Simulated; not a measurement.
# H3MgKIr3Zr, r2SCAN: a self-consistent calculation at fixed positions

Program: an electronic-structure code (development build), plane waves with its own PAW datasets. The cell is a stack of two films. It was generated, and needn't be a real material.

## Input

Lengths are in Å, energies in eV and positions fractional. Keys for the starting density, mixing and convergence are left out.

```yaml
crystal:
  lattice:
    - [3.893562, 3.0e-05, -1.2e-05]
    - [-3.0e-05, -3.893496, -3.9e-05]
    - [-2.8e-05, 8.8e-05, 8.804872]
  atoms:
    - { symbol: H, position: [0.402192, 0.692228, 0.110819] }
    - { symbol: H, position: [0.910236, 0.192223, 0.117159] }
    - { symbol: H, position: [0.403328, 0.192079, 0.34177] }
    - { symbol: Mg, position: [0.403106, 0.199801, 0.109773] }
    - { symbol: K, position: [0.906525, 0.694206, 0.335465] }
    - { symbol: Ir, position: [0.917311, 0.470704, 0.839087] }
    - { symbol: Ir, position: [0.925166, 0.963137, 0.622897] }
    - { symbol: Ir, position: [0.428969, 0.481016, 0.627868] }
    - { symbol: Zr, position: [0.427342, 0.958983, 0.839832] }
kpoints:
  mp_grid: { grid: [5, 5, 2], shift: [0.0, 0.0, 0.5] }
magnetization:
  spin_polarized: false
scf:
  occupations: { method: fermi_dirac }
  lower_state_search: "off"
hamiltonian:
  pseudopotentials: { kind: paw }
  xc: r2scan
basis:
  ecutwfc: 500
```

## Result

- Free energy: -43555.9076 eV per cell, -4839.5453 eV per atom (its zero depends on the PAW datasets)
- Energy extrapolated to zero smearing: -43555.8351 eV per cell
- Valence electrons: 85
- k-points at the start of the run: 25
- Spin: not polarised

Electrons near each atom are the smooth valence density's integral over a sphere (radii in Å: H 0.66, Mg 1.40, K 1.40, Ir 1.40, Zr 1.40). The spheres may overlap, only waves up to 11 Å⁻¹ are summed, and the values aren't ionic charges.

| Atom | Electrons |
|---|---|
| H 1 | 0.67 |
| H 2 | 0.64 |
| H 3 | 0.61 |
| Mg 4 | 9.14 |
| K 5 | 7.95 |
| Ir 6 | 16.13 |
| Ir 7 | 16.07 |
| Ir 8 | 16.06 |
| Zr 9 | 10.37 |

Long-wave Fourier components of the smooth valence density, as its integral over the cell times exp(-iG·r), in electrons:

| h k l | d, Å | Re | Im |
|---|---|---|---|
| 0 0 1 | 8.805 | -4.21 | 30.1 |
| 0 0 2 | 4.402 | -11.3 | -10.0 |
| 1 0 0 | 3.894 | 1.63 | 1.37 |
| 0 1 0 | 3.893 | -4.30 | -1.41 |
| 1 0 -1 | 3.561 | -2.37 | -6.84 |
| 1 0 1 | 3.561 | -7.80 | -0.50 |
| 0 1 -1 | 3.561 | 1.36 | -4.71 |
| 0 1 1 | 3.561 | -1.10 | -13.3 |
| 0 0 3 | 2.935 | -0.08 | 7.54 |
| 1 0 -2 | 2.917 | 4.10 | -14.3 |
| 0 1 -2 | 2.917 | 11.9 | 3.98 |
| 1 0 2 | 2.917 | -11.5 | 9.03 |
| 0 1 2 | 2.917 | -5.09 | -9.68 |
| 1 -1 0 | 2.753 | 6.64 | -9.33 |

This state isn't known to be the ground state.
